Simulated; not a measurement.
# Cu2La2Se2O2, PBE +U with spin-orbit coupling: a self-consistent calculation at fixed positions

Program: an electronic-structure code (development build), plane waves with its own PAW datasets. The cell matches entry 1532344 of the Crystallography Open Database, at 0.971 times its volume per atom.

## Input

Lengths are in Å, energies in eV and positions fractional. Keys for the starting density, mixing and convergence are left out.

```yaml
crystal:
  lattice:
    - [4.027807, 0.0, 0.0]
    - [0.0, 4.027807, 0.0]
    - [0.0, 0.0, 8.712463]
  atoms:
    - { symbol: Cu, position: [0.25, 0.75, 0.5], spin: 1, spin_axis: [0.0, 0.0, 1.0] }
    - { symbol: Cu, position: [0.75, 0.25, 0.5], spin: 1, spin_axis: [0.0, 0.0, 1.0] }
    - { symbol: La, position: [0.25, 0.25, 0.1398] }
    - { symbol: La, position: [0.75, 0.75, 0.8602] }
    - { symbol: Se, position: [0.25, 0.25, 0.6698] }
    - { symbol: Se, position: [0.75, 0.75, 0.3302] }
    - { symbol: O, position: [0.25, 0.75, 0.0] }
    - { symbol: O, position: [0.75, 0.25, 0.0] }
kpoints:
  mp_grid: { grid: [5, 5, 2], shift: [0.5, 0.5, 0.0] }
magnetization:
  noncollinear: true
  spin_orbit: true
scf:
  occupations: { method: methfessel_paxton, width: 0.0538 }
hamiltonian:
  pseudopotentials: { kind: paw_fr }
  xc: pbe
  hubbard:
    sites: [{ species: Cu, l: d, u_eff: 5.31 }]
    projectors: all-electron-ortho-atomic
basis:
  ecutwfc: 420
```

## Result

- Free energy: -37845.5694 eV per cell, -4730.6962 eV per atom (its zero depends on the PAW datasets)
- Energy extrapolated to zero smearing: -37845.5694 eV per cell
- Valence electrons: 104
- k-points at the start of the run: 12
- Spin: spinor wavefunctions, with every site's spin moment under 0.01 μB

Electrons near each atom are the smooth valence density's integral over a sphere (radii in Å: Cu 1.40, La 1.40, Se 1.40, O 0.95). The spheres may overlap, only waves up to 11 Å⁻¹ are summed, and the values aren't ionic charges.

| Atom | Electrons |
|---|---|
| Cu 1 | 18.52 |
| Cu 2 | 18.52 |
| La 3 | 8.35 |
| La 4 | 8.35 |
| Se 5 | 15.17 |
| Se 6 | 15.17 |
| O 7 | 5.74 |
| O 8 | 5.74 |

Eigenvalues of the Hubbard occupation matrices (spin and orbital together):

- Cu 1 3d: 0.99 0.99 0.99 0.99 0.99 0.99 0.99 0.99 0.99 0.99
- Cu 2 3d: 0.99 0.99 0.99 0.99 0.99 0.99 0.99 0.99 0.99 0.99

Long-wave Fourier components of the smooth valence density, as its integral over the cell times exp(-iG·r), in electrons:

| h k l | d, Å | Re | Im |
|---|---|---|---|
| 0 0 1 | 8.713 | -27.4 | 0.00 |
| 0 0 2 | 4.356 | 27.5 | 0.00 |
| 0 1 1 | 3.656 | 13.1 | 0.00 |
| 0 1 -1 | 3.656 | -13.1 | 0.00 |
| 1 0 1 | 3.656 | 13.1 | 0.00 |
| 1 0 -1 | 3.656 | -13.1 | 0.00 |
| 0 1 2 | 2.957 | -26.0 | 0.00 |
| 0 1 -2 | 2.957 | 26.0 | 0.00 |
| 1 0 2 | 2.957 | -26.0 | 0.00 |
| 1 0 -2 | 2.957 | 26.0 | 0.00 |
| 0 0 3 | 2.904 | -5.30 | 0.00 |
| 1 1 0 | 2.848 | 8.92 | 0.00 |
| 1 -1 0 | 2.848 | -8.92 | 0.00 |
| 1 1 1 | 2.707 | -13.8 | 0.00 |

This state isn't known to be the ground state.
